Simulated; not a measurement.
# As2Mn2Yb, PBE: a self-consistent calculation at fixed positions

Program: an electronic-structure code (development build), plane waves with its own PAW datasets. The cell matches entry 1525186 of the Crystallography Open Database, at 1.036 times its volume per atom.

## Input

Lengths are in Å, energies in eV and positions fractional. Keys for the starting density, mixing and convergence are left out.

```yaml
crystal:
  lattice:
    - [2.138227, 3.703514, 0.0]
    - [-2.138227, 3.703514, 0.0]
    - [0.0, 0.0, 7.047141]
  atoms:
    - { symbol: As, position: [0.3333, 0.3334, 0.26] }
    - { symbol: As, position: [0.6667, 0.6666, 0.74] }
    - { symbol: Mn, position: [0.3333, 0.3334, 0.62] }
    - { symbol: Mn, position: [0.6667, 0.6666, 0.38] }
    - { symbol: Yb, position: [0.0, 0.0, 0.0] }
kpoints:
  mp_grid: { grid: [5, 5, 3], shift: [0.0, 0.0, 0.5] }
magnetization:
  spin_polarized: false
scf:
  occupations: { method: fermi_dirac }
  lower_state_search: "off"
hamiltonian:
  pseudopotentials: { kind: paw }
  xc: pbe
basis:
  ecutwfc: 420
```

## Result

- Free energy: -31305.2429 eV per cell, -6261.0486 eV per atom (its zero depends on the PAW datasets)
- Energy extrapolated to zero smearing: -31305.0441 eV per cell
- Valence electrons: 84
- k-points at the start of the run: 24
- Spin: not polarised

Electrons near each atom are the smooth valence density's integral over a sphere (radii in Å: As 1.40, Mn 1.40, Yb 1.40). The spheres may overlap, only waves up to 11 Å⁻¹ are summed, and the values aren't ionic charges.

| Atom | Electrons |
|---|---|
| As 1 | 14.13 |
| As 2 | 14.13 |
| Mn 3 | 14.22 |
| Mn 4 | 14.22 |
| Yb 5 | 21.95 |

Long-wave Fourier components of the smooth valence density, as its integral over the cell times exp(-iG·r), in electrons:

| h k l | d, Å | Re | Im |
|---|---|---|---|
| 0 0 1 | 7.047 | -0.04 | 0.00 |
| 0 1 0 | 3.704 | -4.71 | 0.00 |
| 1 0 0 | 3.704 | -4.68 | 0.00 |
| 1 1 0 | 3.704 | -4.68 | 0.00 |
| 0 0 2 | 3.524 | -2.66 | 0.00 |
| 0 1 1 | 3.278 | 20.4 | 0.00 |
| 0 1 -1 | 3.278 | 31.2 | 0.00 |
| 1 0 1 | 3.278 | 20.4 | 0.00 |
| 1 0 -1 | 3.278 | 31.2 | 0.00 |
| 1 1 1 | 3.278 | 31.2 | 0.00 |
| 1 1 -1 | 3.278 | 20.4 | 0.00 |
| 0 1 2 | 2.553 | 9.02 | 0.00 |
| 0 1 -2 | 2.553 | 37.1 | 0.00 |
| 1 0 2 | 2.553 | 9.01 | 0.00 |

This state isn't known to be the ground state.
